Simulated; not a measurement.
# CuO6TeBa2, r2SCAN +U: a self-consistent calculation at fixed positions

Program: an electronic-structure code (development build), plane waves with its own PAW datasets. The cell is strained, with displaced atoms. It was generated, and needn't be a real material.

## Input

Lengths are in Å, energies in eV and positions fractional. Keys for the starting density, mixing and convergence are left out.

```yaml
crystal:
  lattice:
    - [-0.110308, 5.639002, 0.176553]
    - [5.77206, -0.110308, -0.079799]
    - [2.89256, 2.627871, -4.304966]
  atoms:
    - { symbol: Cu, position: [0.031849, 0.014676, 0.998774], spin: 1.0 }
    - { symbol: O, position: [0.221161, 0.26628, 0.999753] }
    - { symbol: O, position: [0.264834, 0.734779, 0.017606] }
    - { symbol: O, position: [0.763927, 0.727491, 0.991296] }
    - { symbol: O, position: [0.72854, 0.264112, 0.958653] }
    - { symbol: Te, position: [0.522174, 0.510602, 0.983549] }
    - { symbol: O, position: [0.292378, 0.293691, 0.401396] }
    - { symbol: O, position: [0.733613, 0.727657, 0.553869] }
    - { symbol: Ba, position: [0.757779, 0.260064, 0.501278] }
    - { symbol: Ba, position: [0.225522, 0.751561, 0.514525] }
kpoints:
  mp_grid: { grid: [4, 4, 4], shift: [0.0, 0.5, 0.5] }
magnetization:
  spin_polarized: true
scf:
  occupations: { method: gaussian, width: 0.0386 }
  lower_state_search: "off"
hamiltonian:
  pseudopotentials: { kind: paw }
  xc: r2scan
  hubbard:
    projectors: all-electron-ortho-atomic
    sites: [{ species: Cu, l: d, u_eff: 3.58 }]
basis:
  ecutwfc: 500
```

## Result

- Free energy: -28969.0758 eV per cell, -2896.9076 eV per atom (its zero depends on the PAW datasets)
- Energy extrapolated to zero smearing: -28969.0758 eV per cell
- Valence electrons: 91
- k-points at the start of the run: 32
- Spin: collinear
- Total spin moment of the cell: about 1.0 μB

Electrons near each atom are the smooth valence density's integral over a sphere (radii in Å: Cu 1.40, O 0.95, Te 1.40, Ba 1.40). The spheres may overlap, only waves up to 11 Å⁻¹ are summed, and the values aren't ionic charges. The spin moments are the program's own, from other spheres that don't overlap.

| Atom | Electrons | Spin moment, μB |
|---|---|---|
| Cu 1 | 18.59 | 0.66 |
| O 2 | 5.76 | 0.09 |
| O 3 | 5.72 | 0.08 |
| O 4 | 5.81 | 0.02 |
| O 5 | 5.77 | 0.04 |
| Te 6 | 15.53 | 0.00 |
| O 7 | 5.81 | 0.03 |
| O 8 | 5.79 | 0.02 |
| Ba 9 | 7.38 | 0.00 |
| Ba 10 | 7.38 | 0.00 |

Eigenvalues of the Hubbard occupation matrices (spin up; spin down):

- Cu 1 3d: 0.98 0.99 1.00 1.00 1.00; 0.34 0.99 0.99 1.00 1.00

Long-wave Fourier components of the smooth valence density, as its integral over the cell times exp(-iG·r), in electrons:

| h k l | d, Å | Re | Im |
|---|---|---|---|
| 0 1 1 | 4.865 | 0.65 | -2.06 |
| 1 0 0 | 4.863 | 3.71 | -1.37 |
| 0 1 0 | 4.749 | -0.47 | -0.60 |
| 1 0 1 | 4.596 | -1.62 | -3.14 |
| 0 0 1 | 4.346 | 28.3 | 1.63 |
| 1 -1 0 | 4.105 | 26.9 | -3.57 |
| 1 1 1 | 3.955 | 26.0 | -5.34 |
| 1 -1 -1 | 3.084 | 22.0 | -0.51 |
| 1 1 0 | 2.963 | 20.8 | -5.05 |
| 1 -1 1 | 2.894 | 22.0 | -2.17 |
| 1 1 2 | 2.889 | 20.6 | -5.08 |
| 0 2 1 | 2.884 | 20.5 | -4.80 |
| 2 0 1 | 2.814 | 19.7 | -8.77 |
| 1 0 -1 | 2.643 | 11.5 | -2.04 |

This state isn't known to be the ground state.
